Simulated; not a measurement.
# Cr8Zr4, PBE: a self-consistent calculation at fixed positions

Program: an electronic-structure code (development build), plane waves with its own PAW datasets. The cell is a slab in vacuum. It was generated, and needn't be a real material.

## Input

Lengths are in Å, energies in eV and positions fractional. Keys for the starting density, mixing and convergence are left out.

```yaml
crystal:
  lattice:
    - [8.37453, 0.0, 0.0]
    - [0.31642, -8.931182, 0.0]
    - [0.0, 0.0, 13.536969]
  atoms:
    - { symbol: Cr, position: [0.258932, 0.195414, 0.159312] }
    - { symbol: Cr, position: [0.755736, 0.794063, 0.056463] }
    - { symbol: Cr, position: [0.250945, 0.963236, 0.055331] }
    - { symbol: Cr, position: [0.744779, 0.543467, 0.15361] }
    - { symbol: Cr, position: [0.246748, 0.461076, 0.04756] }
    - { symbol: Cr, position: [0.753417, 0.291557, 0.055066] }
    - { symbol: Zr, position: [0.053114, 0.707329, 0.150712] }
    - { symbol: Zr, position: [0.562053, 0.046855, 0.152019] }
    - { symbol: Zr, position: [0.444981, 0.709019, 0.150939] }
    - { symbol: Zr, position: [0.942506, 0.038021, 0.154183] }
    - { symbol: Cr, position: [0.005193, 0.371746, 0.150083] }
    - { symbol: Cr, position: [0.50322, 0.371392, 0.152631] }
kpoints:
  mp_grid: { grid: [2, 2, 1], shift: [0.5, 0.0, 0.0] }
magnetization:
  spin_polarized: false
scf:
  occupations: { method: fermi_dirac, width: 0.0245 }
  lower_state_search: "off"
hamiltonian:
  pseudopotentials: { kind: paw }
  xc: pbe
basis:
  ecutwfc: 420
```

## Result

- Free energy: -43727.1219 eV per cell, -3643.9268 eV per atom (its zero depends on the PAW datasets)
- Energy extrapolated to zero smearing: -43727.0861 eV per cell
- Valence electrons: 160
- k-points at the start of the run: 2
- Spin: not polarised

Electrons near each atom are the smooth valence density's integral over a sphere (radii in Å: Cr 1.40, Zr 1.40). The spheres may overlap, only waves up to 11 Å⁻¹ are summed, and the values aren't ionic charges.

| Atom | Electrons |
|---|---|
| Cr 1 | 13.12 |
| Cr 2 | 12.96 |
| Cr 3 | 12.94 |
| Cr 4 | 13.13 |
| Cr 5 | 12.93 |
| Cr 6 | 13.02 |
| Zr 7 | 9.86 |
| Zr 8 | 9.88 |
| Zr 9 | 9.84 |
| Zr 10 | 9.87 |
| Cr 11 | 13.09 |
| Cr 12 | 13.11 |

Long-wave Fourier components of the smooth valence density, as the integral over the cell of the density times exp(-iG·r), in electrons:

| h k l | d, Å | Re | Im |
|---|---|---|---|
| 0 0 1 | 13.537 | 109 | -101 |
| 0 1 0 | 8.931 | -11.2 | -13.2 |
| 1 0 0 | 8.369 | -0.08 | 0.59 |
| 0 1 1 | 7.455 | -17.5 | 1.49 |
| 0 1 -1 | 7.455 | 4.07 | -15.6 |
| 1 0 1 | 7.119 | 1.34 | 1.00 |
| 1 0 -1 | 7.119 | -0.49 | -0.20 |
| 0 0 2 | 6.769 | 8.48 | -119 |
| 1 1 0 | 6.218 | -7.29 | -6.35 |
| 1 -1 0 | 6.002 | 7.32 | -8.70 |
| 1 1 1 | 5.650 | -9.87 | 2.71 |
| 1 1 -1 | 5.650 | 1.93 | -9.12 |
| 1 -1 1 | 5.487 | -4.42 | -10.8 |
| 1 -1 -1 | 5.487 | 11.2 | 2.09 |

This state isn't known to be the ground state. Spin polarisation was switched off, and a magnetic state may lie much lower.
